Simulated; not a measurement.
# K2NaCu6V, a composed functional: a self-consistent calculation at fixed positions

Program: an electronic-structure code (development build), plane waves with its own PAW datasets. The cell is a crystal's, with a point defect. It was generated, and needn't be a real material.

## Input

Lengths are in Å, energies in eV and positions fractional. Keys for the starting density, mixing and convergence are left out.

```yaml
crystal:
  lattice:
    - [0.225925, 4.471309, 4.607584]
    - [4.57138, 0.201511, 4.631998]
    - [4.806298, 4.73064, -0.033407]
  atoms:
    - { symbol: K, position: [0.249872, 0.259884, 0.31357] }
    - { symbol: K, position: [0.741193, 0.77249, 0.709207] }
    - { symbol: Na, position: [0.498518, 0.528435, 0.498216] }
    - { symbol: Cu, position: [0.014513, 0.979608, 0.00811] }
    - { symbol: Cu, position: [0.227793, 0.787212, 0.754753] }
    - { symbol: Cu, position: [0.772699, 0.202328, 0.750914] }
    - { symbol: Cu, position: [0.751116, 0.197229, 0.252878] }
    - { symbol: Cu, position: [0.202441, 0.804599, 0.267793] }
    - { symbol: Cu, position: [0.785309, 0.744213, 0.262218] }
    - { symbol: V, position: [0.257734, 0.236723, 0.768527] }
kpoints:
  mp_grid: { grid: [4, 4, 4], shift: [0.0, 0.5, 0.5] }
magnetization:
  spin_polarized: false
scf:
  occupations: { method: fermi_dirac, width: 0.0515 }
  lower_state_search: "off"
hamiltonian:
  pseudopotentials: { kind: paw }
  xc: { exchange: r2scan, correlation: pbesol }
basis:
  ecutwfc: 500
```

## Result

- Free energy: -47305.8845 eV per cell, -4730.5884 eV per atom (its zero depends on the PAW datasets)
- Energy extrapolated to zero smearing: -47305.8596 eV per cell
- Valence electrons: 154
- k-points at the start of the run: 32
- Spin: not polarised

Electrons near each atom are the smooth valence density's integral over a sphere (radii in Å: K 1.40, Na 1.40, Cu 1.40, V 1.40). The spheres may overlap, only waves up to 11 Å⁻¹ are summed, and the values aren't ionic charges.

| Atom | Electrons |
|---|---|
| K 1 | 7.96 |
| K 2 | 7.97 |
| Na 3 | 8.88 |
| Cu 4 | 19.70 |
| Cu 5 | 18.63 |
| Cu 6 | 18.41 |
| Cu 7 | 18.57 |
| Cu 8 | 18.59 |
| Cu 9 | 18.49 |
| V 10 | 11.80 |

Long-wave Fourier components of the smooth valence density, as its integral over the cell times exp(-iG·r), in electrons:

| h k l | d, Å | Re | Im |
|---|---|---|---|
| 0 0 1 | 5.480 | 3.04 | -6.85 |
| 1 1 1 | 5.427 | 19.7 | 6.78 |
| 0 1 0 | 5.109 | 30.7 | 10.1 |
| 1 0 0 | 5.073 | 22.1 | 5.03 |
| 1 1 0 | 4.636 | 50.2 | 8.82 |
| 0 1 1 | 4.558 | 37.9 | -2.06 |
| 1 0 1 | 4.483 | 38.3 | -7.55 |
| 1 1 2 | 3.371 | -5.75 | -10.9 |
| 1 0 -1 | 3.252 | 7.31 | 3.28 |
| 1 2 1 | 3.249 | 8.65 | -4.08 |
| 0 1 -1 | 3.243 | 7.91 | -1.30 |
| 2 1 1 | 3.203 | 9.20 | 6.73 |
| 1 -1 0 | 3.046 | 0.86 | -8.54 |
| 0 1 2 | 2.833 | -7.31 | -4.54 |

This state isn't known to be the ground state.
